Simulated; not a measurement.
# NiYC2, PBE with spin-orbit coupling: a self-consistent calculation at fixed positions

Program: an electronic-structure code (development build), plane waves with its own PAW datasets. The cell is a known structure type with other elements put in, then strained and with its atoms displaced. It was generated, and needn't be a real material.

## Input

Lengths are in Å, energies in eV and positions fractional. Keys for the starting density, mixing and convergence are left out.

```yaml
crystal:
  lattice:
    - [-3.617094, 0.023333, -0.013999]
    - [0.026751, -2.361979, 3.137665]
    - [-0.002901, 2.285084, 3.080307]
  atoms:
    - { symbol: Ni, position: [0.512379, 0.625145, 0.62348], spin: 2, spin_axis: [-0.00076, 0.5958, 0.80314] }
    - { symbol: "Y", position: [0.995961, 0.014416, 0.983489] }
    - { symbol: C, position: [0.493906, 0.16833, 0.458255] }
    - { symbol: C, position: [0.555844, 0.465572, 0.17569] }
kpoints:
  mp_grid: { grid: [5, 5, 5], shift: [0.5, 0.0, 0.0] }
magnetization:
  noncollinear: true
  spin_orbit: true
scf:
  occupations: { method: fermi_dirac }
hamiltonian:
  pseudopotentials: { kind: paw_fr }
  xc: pbe
basis:
  ecutwfc: 420
```

## Result

- Free energy: -10192.4427 eV per cell, -2548.1107 eV per atom (its zero depends on the PAW datasets)
- Energy extrapolated to zero smearing: -10192.4190 eV per cell
- Valence electrons: 37
- k-points at the start of the run: 125
- Spin: spinor wavefunctions, with every site's spin moment under 0.01 μB

Electrons near each atom are the smooth valence density's integral over a sphere (radii in Å: Ni 1.38, Y 1.40, C 1.06). The spheres may overlap, only waves up to 11 Å⁻¹ are summed, and the values aren't ionic charges.

| Atom | Electrons |
|---|---|
| Ni 1 | 18.17 |
| Y 2 | 8.88 |
| C 3 | 4.16 |
| C 4 | 4.16 |

Long-wave Fourier components of the smooth valence density, as its integral over the cell times exp(-iG·r), in electrons:

| h k l | d, Å | Re | Im |
|---|---|---|---|
| 0 1 0 | 3.766 | -5.39 | 6.95 |
| 0 0 1 | 3.678 | -5.62 | 7.88 |
| 1 0 0 | 3.617 | -13.6 | 2.17 |
| 0 1 1 | 3.108 | 2.26 | -10.2 |
| 1 -1 0 | 2.628 | 14.8 | 5.90 |
| 1 1 0 | 2.590 | 13.3 | -8.44 |
| 1 0 1 | 2.586 | 14.2 | -6.37 |
| 1 0 -1 | 2.572 | 14.3 | 5.99 |
| 1 -1 -1 | 2.366 | 5.38 | -9.63 |
| 1 1 1 | 2.349 | 6.33 | 9.16 |
| 0 1 -1 | 2.323 | 14.4 | -0.84 |
| 1 -1 1 | 1.966 | -7.42 | 1.26 |
| 1 1 -1 | 1.943 | -6.54 | 0.28 |
| 0 2 1 | 1.910 | 10.7 | 7.37 |

This state isn't known to be the ground state.
